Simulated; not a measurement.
# CrKP2S7, a composed functional: a self-consistent calculation at fixed positions

Program: an electronic-structure code (development build), plane waves with its own PAW datasets. The cell matches entry 1526724 of the Crystallography Open Database, at 0.971 times its volume per atom.

## Input

Lengths are in Å, energies in eV and positions fractional. Keys for the starting density, mixing and convergence are left out.

```yaml
crystal:
  lattice:
    - [4.215902, 4.745798, 0.0]
    - [4.215902, -4.745798, 0.0]
    - [0.866927, 0.0, -6.183411]
  atoms:
    - { symbol: Cr, position: [0.5, 0.5, 0.0] }
    - { symbol: K, position: [0.0962, 0.9038, 0.5] }
    - { symbol: P, position: [0.0484, 0.3548, 0.9204] }
    - { symbol: P, position: [0.6452, 0.9516, 0.0796] }
    - { symbol: S, position: [0.8191, 0.4725, 0.769] }
    - { symbol: S, position: [0.5275, 0.1809, 0.231] }
    - { symbol: S, position: [0.5124, 0.8556, 0.8219] }
    - { symbol: S, position: [0.1444, 0.4876, 0.1781] }
    - { symbol: S, position: [0.3128, 0.3676, 0.7164] }
    - { symbol: S, position: [0.6324, 0.6872, 0.2836] }
    - { symbol: S, position: [0.9772, 0.0228, 0.0] }
kpoints:
  mp_grid: { grid: [3, 3, 3], shift: [0.0, 0.0, 0.5] }
magnetization:
  spin_polarized: false
scf:
  occupations: { method: fermi_dirac, width: 0.0709 }
  lower_state_search: "off"
hamiltonian:
  pseudopotentials: { kind: paw }
  xc: { exchange: rpbe, correlation: lda }
basis:
  ecutwfc: 420
```

## Result

- Free energy: -12979.4118 eV per cell, -1179.9465 eV per atom (its zero depends on the PAW datasets)
- Energy extrapolated to zero smearing: -12979.3159 eV per cell
- Valence electrons: 75
- k-points at the start of the run: 10
- Spin: not polarised

Electrons near each atom are the smooth valence density's integral over a sphere (radii in Å: Cr 1.40, K 1.40, P 1.39, S 1.32). The spheres may overlap, only waves up to 11 Å⁻¹ are summed, and the values aren't ionic charges.

| Atom | Electrons |
|---|---|
| Cr 1 | 13.48 |
| K 2 | 7.81 |
| P 3 | 5.80 |
| P 4 | 5.80 |
| S 5 | 5.58 |
| S 6 | 5.58 |
| S 7 | 5.56 |
| S 8 | 5.56 |
| S 9 | 5.57 |
| S 10 | 5.57 |
| S 11 | 5.61 |

Long-wave Fourier components of the smooth valence density, as its integral over the cell times exp(-iG·r), in electrons:

| h k l | d, Å | Re | Im |
|---|---|---|---|
| 1 0 0 | 6.269 | -10.1 | -0.77 |
| 0 1 0 | 6.269 | -10.1 | 0.77 |
| 0 0 1 | 6.183 | 20.0 | 0.00 |
| 1 -1 0 | 4.746 | 14.3 | 3.83 |
| 0 1 1 | 4.652 | -9.91 | -8.38 |
| 1 0 1 | 4.652 | -9.91 | 8.38 |
| 1 0 -1 | 4.189 | -13.6 | 1.72 |
| 0 1 -1 | 4.189 | -13.6 | -1.72 |
| 1 1 0 | 4.175 | 5.88 | 0.00 |
| 1 -1 1 | 3.765 | 6.86 | 12.0 |
| 1 -1 -1 | 3.765 | 6.86 | 12.0 |
| 1 1 1 | 3.707 | 9.50 | 0.00 |
| 1 1 -1 | 3.257 | -2.11 | 0.00 |
| 2 0 0 | 3.135 | 15.9 | -9.65 |

This state isn't known to be the ground state.
